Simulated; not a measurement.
# Cd2Ba2In2, a composed functional: a self-consistent calculation at fixed positions

Program: an electronic-structure code (development build), plane waves with its own PAW datasets. The cell is a known structure type with other elements put in, then strained and with its atoms displaced. It was generated, and needn't be a real material.

## Input

Lengths are in Å, energies in eV and positions fractional. Keys for the starting density, mixing and convergence are left out.

```yaml
crystal:
  lattice:
    - [4.729508, 0.102242, -0.175774]
    - [-2.27621, 4.175406, 0.031286]
    - [-0.351439, -0.130673, 9.440182]
  atoms:
    - { symbol: Cd, position: [0.335327, 0.634724, 0.233841] }
    - { symbol: Cd, position: [0.576357, 0.271891, 0.744112] }
    - { symbol: Ba, position: [0.013093, 0.044362, 0.987119] }
    - { symbol: Ba, position: [0.041518, 0.987806, 0.497108] }
    - { symbol: In, position: [0.315985, 0.627561, 0.729357] }
    - { symbol: In, position: [0.691688, 0.359982, 0.245253] }
kpoints:
  mp_grid: { grid: [4, 4, 2], shift: [0.5, 0.5, 0.5] }
magnetization:
  spin_polarized: false
scf:
  occupations: { method: fermi_dirac }
  lower_state_search: "off"
hamiltonian:
  pseudopotentials: { kind: paw }
  xc: { exchange: { rpbe: 0.47, rpw86: 0.53 }, correlation: vwn5 }
basis:
  ecutwfc: 420
```

## Result

- Free energy: -40141.5608 eV per cell, -6690.2601 eV per atom (its zero depends on the PAW datasets)
- Energy extrapolated to zero smearing: -40141.4764 eV per cell
- Valence electrons: 86
- k-points at the start of the run: 16
- Spin: not polarised

Electrons near each atom are the smooth valence density's integral over a sphere (radii in Å: Cd 1.40, Ba 1.40, In 1.40). The spheres may overlap, only waves up to 11 Å⁻¹ are summed, and the values aren't ionic charges.

| Atom | Electrons |
|---|---|
| Cd 1 | 18.94 |
| Cd 2 | 18.99 |
| Ba 3 | 7.40 |
| Ba 4 | 7.42 |
| In 5 | 11.70 |
| In 6 | 11.66 |

Long-wave Fourier components of the smooth valence density, as its integral over the cell times exp(-iG·r), in electrons:

| h k l | d, Å | Re | Im |
|---|---|---|---|
| 0 0 1 | 9.418 | -0.02 | 0.53 |
| 0 0 2 | 4.709 | -41.2 | -6.68 |
| 0 1 0 | 4.223 | -15.1 | -5.52 |
| 1 0 0 | 4.192 | -19.1 | -8.14 |
| 1 -1 0 | 4.048 | -8.21 | -0.03 |
| 1 0 -1 | 3.945 | 3.66 | 6.64 |
| 0 1 -1 | 3.889 | -14.0 | -9.04 |
| 0 1 1 | 3.818 | 12.9 | 6.86 |
| 1 -1 -1 | 3.790 | -12.5 | 2.37 |
| 1 0 1 | 3.724 | -3.34 | -5.29 |
| 1 -1 1 | 3.652 | 12.8 | 3.96 |
| 1 0 -2 | 3.259 | 36.8 | -0.44 |
| 0 1 -2 | 3.183 | 26.4 | -1.02 |
| 1 -1 -2 | 3.150 | 19.6 | -3.56 |

This state isn't known to be the ground state.
